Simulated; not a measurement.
# K2CdSe2H6, PBEsol: a self-consistent calculation at fixed positions

Program: an electronic-structure code (development build), plane waves with its own PAW datasets. The cell is a known structure type with other elements put in, at an estimated volume. It was generated, and needn't be a real material.

## Input

Lengths are in Å, energies in eV and positions fractional. Keys for the starting density, mixing and convergence are left out.

```yaml
crystal:
  lattice:
    - [5.545322, 0.0, 0.0]
    - [-2.772661, 4.80239, 0.0]
    - [0.0, -3.20159, 6.147497]
  atoms:
    - { symbol: K, position: [0.80396, 0.60782, 0.41178] }
    - { symbol: K, position: [0.19604, 0.39218, 0.58822] }
    - { symbol: Cd, position: [0.0, 0.0, 0.0] }
    - { symbol: Se, position: [0.624, 0.2479, 0.8719] }
    - { symbol: Se, position: [0.376, 0.7521, 0.1281] }
    - { symbol: H, position: [0.74196, 0.01822, 0.76018] }
    - { symbol: H, position: [0.74196, 0.48392, 0.76018] }
    - { symbol: H, position: [0.27626, 0.01822, 0.76018] }
    - { symbol: H, position: [0.25804, 0.98178, 0.23982] }
    - { symbol: H, position: [0.72374, 0.98178, 0.23982] }
    - { symbol: H, position: [0.25804, 0.51608, 0.23982] }
kpoints:
  mp_grid: { grid: [4, 4, 3], shift: [0.0, 0.5, 0.5] }
magnetization:
  spin_polarized: false
scf:
  occupations: { method: fermi_dirac }
  lower_state_search: "off"
hamiltonian:
  pseudopotentials: { kind: paw }
  xc: pbesol
basis:
  ecutwfc: 420
```

## Result

- Free energy: -22154.0850 eV per cell, -2014.0077 eV per atom (its zero depends on the PAW datasets)
- Energy extrapolated to zero smearing: -22154.0117 eV per cell
- Valence electrons: 76
- k-points at the start of the run: 24
- Spin: not polarised

Electrons near each atom are the smooth valence density's integral over a sphere (radii in Å: K 1.40, Cd 1.40, Se 1.40, H 0.66). The spheres may overlap, only waves up to 11 Å⁻¹ are summed, and the values aren't ionic charges.

| Atom | Electrons |
|---|---|
| K 1 | 7.89 |
| K 2 | 7.89 |
| Cd 3 | 18.77 |
| Se 4 | 15.22 |
| Se 5 | 15.22 |
| H 6 | 0.62 |
| H 7 | 0.62 |
| H 8 | 0.62 |
| H 9 | 0.62 |
| H 10 | 0.62 |
| H 11 | 0.62 |

Long-wave Fourier components of the smooth valence density, as its integral over the cell times exp(-iG·r), in electrons:

| h k l | d, Å | Re | Im |
|---|---|---|---|
| 0 0 1 | 6.147 | 25.6 | 0.00 |
| 1 -1 0 | 4.647 | 1.85 | 0.00 |
| 0 1 -1 | 4.647 | 1.86 | 0.00 |
| 1 0 0 | 4.647 | 1.87 | 0.00 |
| 0 1 0 | 4.259 | 8.09 | 0.00 |
| 1 0 -1 | 4.259 | 8.08 | 0.00 |
| 1 -1 1 | 4.259 | 8.07 | 0.00 |
| 1 -1 -1 | 3.326 | -7.83 | 0.00 |
| 0 1 -2 | 3.326 | -7.86 | 0.00 |
| 1 0 1 | 3.326 | -7.84 | 0.00 |
| 0 0 2 | 3.074 | 13.2 | 0.00 |
| 0 1 1 | 2.925 | 38.8 | 0.00 |
| 1 0 -2 | 2.925 | 38.8 | 0.00 |
| 1 -1 2 | 2.925 | 38.8 | 0.00 |

This state isn't known to be the ground state.
